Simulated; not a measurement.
# C4Y2B4, BLYP: a self-consistent calculation at fixed positions

Program: an electronic-structure code (development build), plane waves with its own PAW datasets. The cell is a known structure type with other elements put in, at an estimated volume. It was generated, and needn't be a real material.

## Input

Lengths are in Å, energies in eV and positions fractional. Keys for the starting density, mixing and convergence are left out.

```yaml
crystal:
  lattice:
    - [3.759045, 0.0, 0.0]
    - [0.0, 3.759045, 0.0]
    - [0.0, 0.0, 7.79359]
  atoms:
    - { symbol: C, position: [0.173, 0.5, 0.25] }
    - { symbol: C, position: [0.5, 0.827, 0.75] }
    - { symbol: C, position: [0.827, 0.5, 0.25] }
    - { symbol: C, position: [0.5, 0.173, 0.75] }
    - { symbol: "Y", position: [0.0, 0.0, 0.0] }
    - { symbol: "Y", position: [0.0, 0.0, 0.5] }
    - { symbol: B, position: [0.5, 0.226, 0.25] }
    - { symbol: B, position: [0.226, 0.5, 0.75] }
    - { symbol: B, position: [0.5, 0.774, 0.25] }
    - { symbol: B, position: [0.774, 0.5, 0.75] }
kpoints:
  mp_grid: { grid: [5, 5, 3], shift: [0.5, 0.5, 0.0] }
magnetization:
  spin_polarized: false
scf:
  occupations: { method: fermi_dirac }
  lower_state_search: "off"
hamiltonian:
  pseudopotentials: { kind: paw }
  xc: blyp
basis:
  ecutwfc: 420
```

## Result

- Free energy: -9357.0702 eV per cell, -935.7070 eV per atom (its zero depends on the PAW datasets)
- Energy extrapolated to zero smearing: -9357.0298 eV per cell
- Valence electrons: 50
- k-points at the start of the run: 12
- Spin: not polarised

Electrons near each atom are the smooth valence density's integral over a sphere (radii in Å: C 1.06, Y 1.40, B 1.15). The spheres may overlap, only waves up to 11 Å⁻¹ are summed, and the values aren't ionic charges.

| Atom | Electrons |
|---|---|
| C 1 | 4.67 |
| C 2 | 4.67 |
| C 3 | 4.67 |
| C 4 | 4.67 |
| Y 5 | 8.89 |
| Y 6 | 8.89 |
| B 7 | 3.59 |
| B 8 | 3.59 |
| B 9 | 3.59 |
| B 10 | 3.59 |

Long-wave Fourier components of the smooth valence density, as its integral over the cell times exp(-iG·r), in electrons:

| h k l | d, Å | Re | Im |
|---|---|---|---|
| 0 0 2 | 3.897 | -5.95 | 0.00 |
| 0 1 0 | 3.759 | 6.85 | 0.00 |
| 1 0 0 | 3.759 | 6.85 | 0.00 |
| 0 1 1 | 3.386 | 0.00 | 3.75 |
| 0 1 -1 | 3.386 | 0.00 | -3.75 |
| 1 0 1 | 3.386 | 0.00 | -3.75 |
| 1 0 -1 | 3.386 | 0.00 | 3.75 |
| 0 1 2 | 2.705 | 13.6 | 0.00 |
| 0 1 -2 | 2.705 | 13.6 | 0.00 |
| 1 0 2 | 2.705 | 13.6 | 0.00 |
| 1 0 -2 | 2.705 | 13.6 | 0.00 |
| 1 1 0 | 2.658 | 4.11 | 0.00 |
| 1 -1 0 | 2.658 | 4.11 | 0.00 |
| 1 1 2 | 2.196 | 10.3 | 0.00 |

This state isn't known to be the ground state.
